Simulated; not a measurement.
# Na2Cu2O6, PBEsol +U: a self-consistent calculation at fixed positions

Program: an electronic-structure code (development build), plane waves with its own PAW datasets. The cell is a known structure type with other elements put in, at an estimated volume. It was generated, and needn't be a real material.

## Input

Lengths are in Å, energies in eV and positions fractional. Keys for the starting density, mixing and convergence are left out.

```yaml
crystal:
  lattice:
    - [2.602316, 4.507339, 0.0]
    - [-2.602316, 4.507339, 0.0]
    - [0.0, -3.004892, 5.076512]
  atoms:
    - { symbol: Na, position: [0.357, 0.357, 0.071] }
    - { symbol: Na, position: [0.643, 0.643, 0.929] }
    - { symbol: Cu, position: [0.1494, 0.1494, 0.4482] }
    - { symbol: Cu, position: [0.8506, 0.8506, 0.5518] }
    - { symbol: O, position: [0.545, 0.981, 0.717] }
    - { symbol: O, position: [0.191, 0.545, 0.717] }
    - { symbol: O, position: [0.981, 0.191, 0.717] }
    - { symbol: O, position: [0.455, 0.019, 0.283] }
    - { symbol: O, position: [0.809, 0.455, 0.283] }
    - { symbol: O, position: [0.019, 0.809, 0.283] }
kpoints:
  mp_grid: { grid: [4, 4, 4], shift: [0.0, 0.0, 0.5] }
magnetization:
  spin_polarized: true
scf:
  occupations: { method: fermi_dirac }
hamiltonian:
  pseudopotentials: { kind: paw }
  xc: pbesol
  hubbard:
    projectors: all-electron-ortho-atomic
    sites: [{ species: Cu, l: d, u_eff: 3.22 }]
    double_counting: amf
basis:
  ecutwfc: 420
```

## Result

- Free energy: -19483.4048 eV per cell, -1948.3405 eV per atom (its zero depends on the PAW datasets)
- Energy extrapolated to zero smearing: -19483.3467 eV per cell
- Valence electrons: 92
- k-points at the start of the run: 32 (the crystal's symmetry wasn't imposed)
- Spin: collinear, with every site's spin moment under 0.01 μB

Electrons near each atom are the smooth valence density's integral over a sphere (radii in Å: Na 1.40, Cu 1.40, O 0.95). The spheres may overlap, only waves up to 11 Å⁻¹ are summed, and the values aren't ionic charges.

| Atom | Electrons |
|---|---|
| Na 1 | 8.51 |
| Na 2 | 8.51 |
| Cu 3 | 19.34 |
| Cu 4 | 19.34 |
| O 5 | 5.46 |
| O 6 | 5.46 |
| O 7 | 5.46 |
| O 8 | 5.46 |
| O 9 | 5.46 |
| O 10 | 5.46 |

Long-wave Fourier components of the smooth valence density, as its integral over the cell times exp(-iG·r), in electrons:

| h k l | d, Å | Re | Im |
|---|---|---|---|
| 0 0 1 | 5.077 | -24.5 | 0.00 |
| 0 1 0 | 4.322 | 13.8 | 0.00 |
| 1 0 0 | 4.322 | 13.8 | 0.00 |
| 1 1 -1 | 4.322 | 13.8 | 0.00 |
| 0 1 -1 | 3.879 | -18.8 | 0.00 |
| 1 0 -1 | 3.879 | -18.8 | 0.00 |
| 1 1 0 | 3.879 | -18.8 | 0.00 |
| 0 1 1 | 2.909 | -31.0 | 0.00 |
| 1 0 1 | 2.909 | -31.0 | 0.00 |
| 1 1 -2 | 2.909 | -31.0 | 0.00 |
| 1 -1 0 | 2.602 | 29.0 | 0.00 |
| 1 2 -1 | 2.602 | 29.0 | 0.00 |
| 2 1 -1 | 2.602 | 29.0 | 0.00 |
| 0 0 2 | 2.538 | 7.40 | 0.00 |

This state isn't known to be the ground state.
